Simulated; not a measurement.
# Zr2Re4, PBE: a self-consistent calculation at fixed positions

Program: an electronic-structure code (development build), plane waves with its own PAW datasets. The cell is a known structure type with other elements put in, then strained and with its atoms displaced. It was generated, and needn't be a real material.

## Input

Lengths are in Å, energies in eV and positions fractional. Keys for the starting density, mixing and convergence are left out.

```yaml
crystal:
  lattice:
    - [0.004696, 3.735779, 3.73732]
    - [3.735027, 0.005215, 3.736802]
    - [3.732832, 3.733065, 0.00741]
  atoms:
    - { symbol: Zr, position: [0.019368, 0.002228, 0.967598] }
    - { symbol: Zr, position: [0.310002, 0.195487, 0.229774] }
    - { symbol: Re, position: [0.59809, 0.629181, 0.656066] }
    - { symbol: Re, position: [0.099433, 0.668387, 0.607094] }
    - { symbol: Re, position: [0.653429, 0.687637, 0.1013] }
    - { symbol: Re, position: [0.599333, 0.150006, 0.59188] }
kpoints:
  mp_grid: { grid: [4, 4, 4], shift: [0.5, 0.5, 0.0] }
magnetization:
  spin_polarized: false
scf:
  occupations: { method: fermi_dirac }
  lower_state_search: "off"
hamiltonian:
  pseudopotentials: { kind: paw }
  xc: pbe
basis:
  ecutwfc: 420
```

## Result

- Free energy: -51840.3254 eV per cell, -8640.0542 eV per atom (its zero depends on the PAW datasets)
- Energy extrapolated to zero smearing: -51840.2273 eV per cell
- Valence electrons: 84
- k-points at the start of the run: 32
- Spin: not polarised

Electrons near each atom are the smooth valence density's integral over a sphere (radii in Å: Zr 1.40, Re 1.40). The spheres may overlap, only waves up to 11 Å⁻¹ are summed, and the values aren't ionic charges.

| Atom | Electrons |
|---|---|
| Zr 1 | 10.16 |
| Zr 2 | 10.27 |
| Re 3 | 13.94 |
| Re 4 | 13.96 |
| Re 5 | 14.05 |
| Re 6 | 13.94 |

Long-wave Fourier components of the smooth valence density, as its integral over the cell times exp(-iG·r), in electrons:

| h k l | d, Å | Re | Im |
|---|---|---|---|
| 1 1 1 | 4.316 | -8.44 | -4.77 |
| 1 0 0 | 4.309 | -10.2 | 6.75 |
| 0 1 0 | 4.308 | 0.38 | 11.0 |
| 0 0 1 | 4.305 | -5.97 | 8.98 |
| 1 1 0 | 3.733 | -3.05 | 0.89 |
| 1 0 1 | 3.732 | 1.15 | 2.79 |
| 0 1 1 | 3.732 | -1.23 | -1.90 |
| 2 1 1 | 2.642 | 8.22 | -5.11 |
| 1 2 1 | 2.642 | 6.99 | -4.48 |
| 1 1 2 | 2.640 | 9.50 | 9.77 |
| 1 -1 0 | 2.638 | 9.42 | -6.17 |
| 1 0 -1 | 2.637 | 8.97 | 0.06 |
| 0 1 -1 | 2.636 | 10.6 | 4.75 |
| 2 2 1 | 2.254 | 17.7 | -9.69 |

This state isn't known to be the ground state.
